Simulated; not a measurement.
# Co4Se8, PBE with spin-orbit coupling: a self-consistent calculation at fixed positions

Program: an electronic-structure code (development build), plane waves with its own PAW datasets. The cell is a known structure type with other elements put in, at an estimated volume. It was generated, and needn't be a real material.

## Input

Lengths are in Å, energies in eV and positions fractional. Keys for the starting density, mixing and convergence are left out.

```yaml
crystal:
  lattice:
    - [5.865638, 0.0, 0.0]
    - [0.0, 5.865638, 0.0]
    - [0.0, 0.0, 5.865638]
  atoms:
    - { symbol: Co, position: [0.0, 0.0, 0.0] }
    - { symbol: Co, position: [0.5, 0.0, 0.5] }
    - { symbol: Co, position: [0.5, 0.5, 0.0] }
    - { symbol: Co, position: [0.0, 0.5, 0.5] }
    - { symbol: Se, position: [0.381, 0.381, 0.381] }
    - { symbol: Se, position: [0.119, 0.619, 0.881] }
    - { symbol: Se, position: [0.881, 0.119, 0.619] }
    - { symbol: Se, position: [0.619, 0.881, 0.119] }
    - { symbol: Se, position: [0.619, 0.619, 0.619] }
    - { symbol: Se, position: [0.881, 0.381, 0.119] }
    - { symbol: Se, position: [0.119, 0.881, 0.381] }
    - { symbol: Se, position: [0.381, 0.119, 0.881] }
kpoints:
  mp_grid: { grid: [3, 3, 3], shift: [0.5, 0.5, 0.5] }
magnetization:
  noncollinear: true
  spin_orbit: true
scf:
  occupations: { method: methfessel_paxton, width: 0.0285 }
hamiltonian:
  pseudopotentials: { kind: paw_fr }
  xc: pbe
basis:
  ecutwfc: 420
```

## Result

- Free energy: -64262.5466 eV per cell, -5355.2122 eV per atom (its zero depends on the PAW datasets)
- Energy extrapolated to zero smearing: -64262.5465 eV per cell
- Valence electrons: 196
- k-points at the start of the run: 4
- Spin: spinor wavefunctions, with every site's spin moment under 0.01 μB

Electrons near each atom are the smooth valence density's integral over a sphere (radii in Å: Co 1.39, Se 1.40). The spheres may overlap, only waves up to 11 Å⁻¹ are summed, and the values aren't ionic charges.

| Atom | Electrons |
|---|---|
| Co 1 | 16.85 |
| Co 2 | 16.85 |
| Co 3 | 16.85 |
| Co 4 | 16.85 |
| Se 5 | 15.09 |
| Se 6 | 15.09 |
| Se 7 | 15.09 |
| Se 8 | 15.09 |
| Se 9 | 15.09 |
| Se 10 | 15.09 |
| Se 11 | 15.09 |
| Se 12 | 15.09 |

Long-wave Fourier components of the smooth valence density, as its integral over the cell times exp(-iG·r), in electrons:

| h k l | d, Å | Re | Im |
|---|---|---|---|
| 1 1 1 | 3.386 | 16.8 | 0.00 |
| 1 1 -1 | 3.386 | 16.8 | 0.00 |
| 1 -1 1 | 3.386 | 16.8 | 0.00 |
| 1 -1 -1 | 3.386 | 16.8 | 0.00 |
| 0 0 2 | 2.933 | 56.3 | 0.00 |
| 0 2 0 | 2.933 | 56.3 | 0.00 |
| 2 0 0 | 2.933 | 56.3 | 0.00 |
| 0 2 1 | 2.623 | 53.5 | 0.00 |
| 0 2 -1 | 2.623 | -53.5 | 0.00 |
| 1 0 2 | 2.623 | 53.5 | 0.00 |
| 1 0 -2 | 2.623 | -53.5 | 0.00 |
| 2 1 0 | 2.623 | 53.5 | 0.00 |
| 2 -1 0 | 2.623 | -53.5 | 0.00 |
| 1 1 2 | 2.395 | -36.5 | 0.00 |

A later search on this cell and these settings reached a state 22 meV per atom lower, so the state above isn't the ground state.
